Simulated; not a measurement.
# Ag2Cd4As2Se8, r2SCAN: a self-consistent calculation at fixed positions

Program: an electronic-structure code (development build), plane waves with its own PAW datasets. The cell is a slab in vacuum. It was generated, and needn't be a real material.

## Input

Lengths are in Å, energies in eV and positions fractional. Keys for the starting density, mixing and convergence are left out.

```yaml
crystal:
  lattice:
    - [6.683635, 0.0, 0.0]
    - [0.009659, 8.243689, 0.0]
    - [0.0, 0.0, 22.07810511]
  atoms:
    - { symbol: Ag, position: [0.510219, 0.994446, 0.4544945] }
    - { symbol: Ag, position: [0.034116, 0.507091, 0.54953242] }
    - { symbol: Cd, position: [0.500944, 0.254777, 0.61500319] }
    - { symbol: Cd, position: [0.026499, 0.272718, 0.40684883] }
    - { symbol: Cd, position: [0.52439, 0.723025, 0.60312499] }
    - { symbol: Cd, position: [0.999681, 0.77029, 0.403697] }
    - { symbol: As, position: [0.543886, 0.514147, 0.43477487] }
    - { symbol: As, position: [0.013138, 0.037409, 0.56103008] }
    - { symbol: Se, position: [0.386671, 0.262236, 0.40519459] }
    - { symbol: Se, position: [0.894621, 0.257729, 0.59017978] }
    - { symbol: Se, position: [0.416661, 0.719552, 0.38499681] }
    - { symbol: Se, position: [0.882803, 0.786968, 0.61320871] }
    - { symbol: Se, position: [0.347138, 0.006892, 0.54441634] }
    - { symbol: Se, position: [0.855714, 0.494381, 0.4410613] }
    - { symbol: Se, position: [0.415106, 0.499465, 0.54811357] }
    - { symbol: Se, position: [0.904777, 0.984615, 0.44577305] }
kpoints:
  mp_grid: { grid: [3, 3, 1], shift: [0.5, 0.5, 0.0] }
magnetization:
  spin_polarized: false
scf:
  occupations: { method: gaussian, width: 0.0297 }
  lower_state_search: "off"
hamiltonian:
  pseudopotentials: { kind: paw }
  xc: r2scan
efield:
  axis: 3
  dipole_correction: true
basis:
  ecutwfc: 500
```

## Result

- Free energy: -101830.1286 eV per cell, -6364.3830 eV per atom (its zero depends on the PAW datasets)
- Energy extrapolated to zero smearing: -101830.1286 eV per cell
- Valence electrons: 276
- k-points at the start of the run: 5
- Spin: not polarised

Electrons near each atom are the smooth valence density's integral over a sphere (radii in Å: Ag 1.40, Cd 1.40, As 1.40, Se 1.40). The spheres may overlap, only waves up to 11 Å⁻¹ are summed, and the values aren't ionic charges.

| Atom | Electrons |
|---|---|
| Ag 1 | 18.21 |
| Ag 2 | 18.10 |
| Cd 3 | 18.65 |
| Cd 4 | 18.94 |
| Cd 5 | 18.83 |
| Cd 6 | 19.05 |
| As 7 | 14.58 |
| As 8 | 14.45 |
| Se 9 | 15.18 |
| Se 10 | 15.43 |
| Se 11 | 15.17 |
| Se 12 | 15.04 |
| Se 13 | 15.36 |
| Se 14 | 15.61 |
| Se 15 | 15.24 |
| Se 16 | 15.51 |

Long-wave Fourier components of the smooth valence density, as its integral over the cell times exp(-iG·r), in electrons:

| h k l | d, Å | Re | Im |
|---|---|---|---|
| 0 0 1 | 22.078 | -237 | 0.49 |
| 0 0 2 | 11.039 | 138 | 1.40 |
| 0 1 0 | 8.244 | -5.61 | -1.13 |
| 0 1 1 | 7.723 | 7.50 | 5.10 |
| 0 1 -1 | 7.723 | 0.55 | 0.30 |
| 0 0 3 | 7.359 | -19.3 | -5.78 |
| 1 0 0 | 6.684 | -1.26 | 2.15 |
| 0 1 2 | 6.605 | -4.64 | -8.73 |
| 0 1 -2 | 6.605 | 4.78 | -3.22 |
| 1 0 1 | 6.397 | -10.1 | -8.96 |
| 1 0 -1 | 6.397 | 8.23 | 6.61 |
| 1 0 2 | 5.717 | 15.1 | 9.86 |
| 1 0 -2 | 5.717 | -4.25 | -12.5 |
| 0 0 4 | 5.519 | -76.2 | 10.0 |

This state isn't known to be the ground state.
